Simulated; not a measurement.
# Mn8Zr4N12, PBE +U: a self-consistent calculation at fixed positions

Program: an electronic-structure code (development build), plane waves with its own PAW datasets. The cell is a known structure type with other elements put in, at an estimated volume. It was generated, and needn't be a real material.

## Input

Lengths are in Å, energies in eV and positions fractional. Keys for the starting density, mixing and convergence are left out.

```yaml
crystal:
  lattice:
    - [7.478299, 0.0, -5.544772]
    - [2.794813, -4.847034, 0.0]
    - [3.700955, 0.0, 5.544772]
  atoms:
    - { symbol: Mn, position: [0.0, 0.0, 0.0], spin: 4.5 }
    - { symbol: Mn, position: [0.5, 0.0, 0.5], spin: 4.5 }
    - { symbol: Mn, position: [0.32855, 0.6858, 0.82855], spin: 4.5 }
    - { symbol: Mn, position: [0.82855, 0.6858, 0.32855], spin: 4.5 }
    - { symbol: Mn, position: [0.17145, 0.3142, 0.67145], spin: -4.5 }
    - { symbol: Mn, position: [0.67145, 0.3142, 0.17145], spin: -4.5 }
    - { symbol: Zr, position: [0.334225, 0.6631, 0.334225] }
    - { symbol: Zr, position: [0.834225, 0.6631, 0.834225] }
    - { symbol: Zr, position: [0.165775, 0.3369, 0.165775] }
    - { symbol: Zr, position: [0.665775, 0.3369, 0.665775] }
    - { symbol: Mn, position: [0.0, 0.0, 0.5], spin: -4.5 }
    - { symbol: Mn, position: [0.5, 0.0, 0.0], spin: -4.5 }
    - { symbol: "N", position: [0.07434, 0.6392, 0.84993] }
    - { symbol: "N", position: [0.57434, 0.6392, 0.34993] }
    - { symbol: "N", position: [0.10606, 0.6392, 0.33047] }
    - { symbol: "N", position: [0.60606, 0.6392, 0.83047] }
    - { symbol: "N", position: [0.42566, 0.3608, 0.65007] }
    - { symbol: "N", position: [0.92566, 0.3608, 0.15007] }
    - { symbol: "N", position: [0.39394, 0.3608, 0.16953] }
    - { symbol: "N", position: [0.89394, 0.3608, 0.66953] }
    - { symbol: "N", position: [0.25394, 0.0, 0.03119] }
    - { symbol: "N", position: [0.75394, 0.0, 0.53119] }
    - { symbol: "N", position: [0.24606, 0.0, 0.46881] }
    - { symbol: "N", position: [0.74606, 0.0, 0.96881] }
kpoints:
  mp_grid: { grid: [2, 4, 3], shift: [0.5, 0.5, 0.0] }
magnetization:
  spin_polarized: true
scf:
  occupations: { method: fermi_dirac }
hamiltonian:
  pseudopotentials: { kind: paw }
  xc: pbe
  hubbard:
    sites: [{ species: Mn, l: d, u_eff: 1.42 }]
    projectors: all-electron-ortho-atomic
basis:
  ecutwfc: 420
```

## Result

- Free energy: -52539.5806 eV per cell, -2189.1492 eV per atom (its zero depends on the PAW datasets)
- Energy extrapolated to zero smearing: -52539.4877 eV per cell
- Valence electrons: 228
- k-points at the start of the run: 12 (the crystal's symmetry wasn't imposed)
- Spin: collinear

Electrons near each atom are the smooth valence density's integral over a sphere (radii in Å: Mn 1.40, Zr 1.40, N 1.02). The spheres may overlap, only waves up to 11 Å⁻¹ are summed, and the values aren't ionic charges. The spin moments are the program's own, from other spheres that don't overlap.

| Atom | Electrons | Spin moment, μB |
|---|---|---|
| Mn 1 | 13.96 | -3.92 |
| Mn 2 | 13.96 | 3.92 |
| Mn 3 | 13.87 | 4.08 |
| Mn 4 | 13.87 | -4.08 |
| Mn 5 | 13.87 | -4.08 |
| Mn 6 | 13.87 | 4.08 |
| Zr 7 | 10.44 | -0.01 |
| Zr 8 | 10.44 | 0.01 |
| Zr 9 | 10.44 | 0.01 |
| Zr 10 | 10.44 | -0.01 |
| Mn 11 | 13.87 | 4.03 |
| Mn 12 | 13.87 | -4.03 |
| N 13 | 4.82 | 0.05 |
| N 14 | 4.82 | -0.05 |
| N 15 | 4.82 | 0.02 |
| N 16 | 4.82 | -0.02 |
| N 17 | 4.82 | -0.05 |
| N 18 | 4.82 | 0.05 |
| N 19 | 4.82 | -0.02 |
| N 20 | 4.82 | 0.02 |
| N 21 | 4.82 | 0.03 |
| N 22 | 4.82 | -0.03 |
| N 23 | 4.82 | -0.03 |
| N 24 | 4.82 | 0.03 |

Long-wave Fourier components of the smooth valence density, as its integral over the cell times exp(-iG·r), in electrons:

| h k l | d, Å | Re | Im |
|---|---|---|---|
| 1 0 -1 | 5.545 | -5.98 | 0.00 |
| 0 1 0 | 4.847 | 7.42 | 0.00 |
| 1 0 1 | 4.644 | 6.33 | 0.00 |
| 1 1 1 | 4.644 | 6.33 | 0.00 |
| 2 0 0 | 4.192 | 3.11 | 0.00 |
| 2 1 0 | 4.192 | 3.11 | 0.00 |
| 1 1 -1 | 3.649 | 2.37 | 0.00 |
| 1 -1 -1 | 3.649 | 2.36 | 0.00 |
| 0 0 2 | 3.149 | 7.95 | 0.00 |
| 0 1 2 | 3.149 | 7.94 | 0.00 |
| 2 0 -2 | 2.772 | 63.1 | 0.00 |
| 3 1 1 | 2.758 | -20.5 | 0.00 |
| 1 -1 1 | 2.758 | -19.1 | 0.00 |
| 1 2 1 | 2.758 | -19.1 | 0.00 |

This state isn't known to be the ground state.
